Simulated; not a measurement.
# LaZn, a composed functional: a self-consistent calculation at fixed positions

Program: an electronic-structure code (development build), plane waves with its own PAW datasets. The cell is a known structure type with other elements put in, then strained and with its atoms displaced. It was generated, and needn't be a real material.

## Input

Lengths are in Å, energies in eV and positions fractional. Keys for the starting density, mixing and convergence are left out.

```yaml
crystal:
  lattice:
    - [0.027575, 2.752457, 2.745949]
    - [2.782363, -0.011845, 2.785369]
    - [2.779388, 2.788902, -0.00887]
  atoms:
    - { symbol: La, position: [0.018955, 0.989346, 0.983141] }
    - { symbol: Zn, position: [0.562774, 0.496703, 0.484061] }
kpoints:
  mp_grid: { grid: [3, 3, 3], shift: [0, 0, 0] }
magnetization:
  spin_polarized: false
scf:
  occupations: { method: methfessel_paxton, width: 0.1726 }
hamiltonian:
  pseudopotentials: { kind: paw }
  xc:
    exchange: pbe
    correlation: pbe
    exx: { coeff: 0.494, omega: 0.325 }
basis:
  ecutwfc: 420
```

## Result

The hybrid ran on the mesh above. Its free energy and density were then corrected to a 6×6×6 mesh, by adding the change that a PBE run showed between the two meshes.

- Free energy: -9576.1213 eV per cell, -4788.0606 eV per atom (its zero depends on the PAW datasets)
- Valence electrons: 23
- k-points at the start of the run: 14
- Spin: not polarised

Electrons near each atom are the smooth valence density's integral over a sphere (radii in Å: La 1.40, Zn 1.40). The spheres may overlap, only waves up to 11 Å⁻¹ are summed, and the values aren't ionic charges.

| Atom | Electrons |
|---|---|
| La 1 | 8.41 |
| Zn 2 | 11.61 |

Long-wave Fourier components of the smooth valence density, as its integral over the cell times exp(-iG·r), in electrons:

| h k l | d, Å | Re | Im |
|---|---|---|---|
| 0 1 0 | 3.221 | -4.35 | 0.13 |
| 0 0 1 | 3.216 | -4.32 | -0.41 |
| 1 1 1 | 3.203 | -4.03 | 2.65 |
| 1 0 0 | 3.160 | -3.72 | 2.85 |
| 1 0 1 | 2.776 | 11.0 | -2.42 |
| 1 1 0 | 2.770 | 10.8 | -3.17 |
| 0 1 1 | 2.767 | 11.3 | 1.52 |
| 0 1 -1 | 1.978 | 7.62 | -0.55 |
| 1 1 2 | 1.969 | 7.62 | -0.86 |
| 1 2 1 | 1.968 | 7.52 | -1.41 |
| 1 -1 0 | 1.951 | 7.06 | -2.77 |
| 1 0 -1 | 1.947 | 6.80 | -3.26 |
| 2 1 1 | 1.944 | 6.15 | -3.94 |
| 1 0 2 | 1.684 | -4.85 | 1.11 |

This state isn't known to be the ground state.
